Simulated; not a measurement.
# I6PRb2, a composed functional: a self-consistent calculation at fixed positions

Program: an electronic-structure code (development build), plane waves with its own PAW datasets. The cell is a known structure type with other elements put in, then strained and with its atoms displaced. It was generated, and needn't be a real material.

## Input

Lengths are in Å, energies in eV and positions fractional. Keys for the starting density, mixing and convergence are left out.

```yaml
crystal:
  lattice:
    - [-0.007988, 5.74967, 5.788128]
    - [5.748788, -0.001834, 5.781974]
    - [5.744985, 5.739712, 0.00197]
  atoms:
    - { symbol: I, position: [0.775391, 0.249828, 0.2405] }
    - { symbol: I, position: [0.234548, 0.739294, 0.289899] }
    - { symbol: I, position: [0.299621, 0.70065, 0.758613] }
    - { symbol: I, position: [0.787651, 0.224391, 0.740105] }
    - { symbol: I, position: [0.255133, 0.206726, 0.754797] }
    - { symbol: I, position: [0.732054, 0.746163, 0.266065] }
    - { symbol: P, position: [0.546055, 0.471946, 0.523263] }
    - { symbol: Rb, position: [0.262357, 0.235417, 0.240564] }
    - { symbol: Rb, position: [0.769604, 0.685934, 0.819296] }
kpoints:
  mp_grid: { grid: [3, 3, 3], shift: [0.5, 0.0, 0.0] }
magnetization:
  spin_polarized: false
scf:
  occupations: { method: fermi_dirac }
  lower_state_search: "off"
hamiltonian:
  pseudopotentials: { kind: paw }
  xc: { exchange: { pbe: 0.42, rpw86: 0.58 }, correlation: lyp }
basis:
  ecutwfc: 420
```

## Result

- Free energy: -52582.4129 eV per cell, -5842.4903 eV per atom (its zero depends on the PAW datasets)
- Energy extrapolated to zero smearing: -52582.2938 eV per cell
- Valence electrons: 125
- k-points at the start of the run: 14
- Spin: not polarised

Electrons near each atom are the smooth valence density's integral over a sphere (radii in Å: I 1.40, P 1.39, Rb 1.40). The spheres may overlap, only waves up to 11 Å⁻¹ are summed, and the values aren't ionic charges.

| Atom | Electrons |
|---|---|
| I 1 | 15.05 |
| I 2 | 15.02 |
| I 3 | 15.06 |
| I 4 | 15.06 |
| I 5 | 15.01 |
| I 6 | 15.05 |
| P 7 | 4.07 |
| Rb 8 | 7.41 |
| Rb 9 | 7.42 |

Long-wave Fourier components of the smooth valence density, as its integral over the cell times exp(-iG·r), in electrons:

| h k l | d, Å | Re | Im |
|---|---|---|---|
| 1 0 0 | 6.660 | -2.85 | 1.09 |
| 0 1 0 | 6.651 | -5.57 | -1.26 |
| 1 1 1 | 6.648 | -4.61 | 1.29 |
| 0 0 1 | 6.645 | -4.39 | 0.35 |
| 1 1 0 | 5.784 | 19.2 | -8.88 |
| 0 1 1 | 5.751 | 18.3 | -2.33 |
| 1 0 1 | 5.746 | 18.8 | -0.38 |
| 1 0 -1 | 4.080 | -12.0 | 4.49 |
| 2 1 1 | 4.079 | -12.4 | -11.8 |
| 1 2 1 | 4.077 | -9.79 | -4.83 |
| 0 1 -1 | 4.073 | -12.8 | -1.52 |
| 1 -1 0 | 4.069 | -9.56 | 6.16 |
| 1 1 2 | 4.061 | -11.9 | 3.37 |
| 2 1 0 | 3.487 | 6.01 | 0.81 |

This state isn't known to be the ground state.
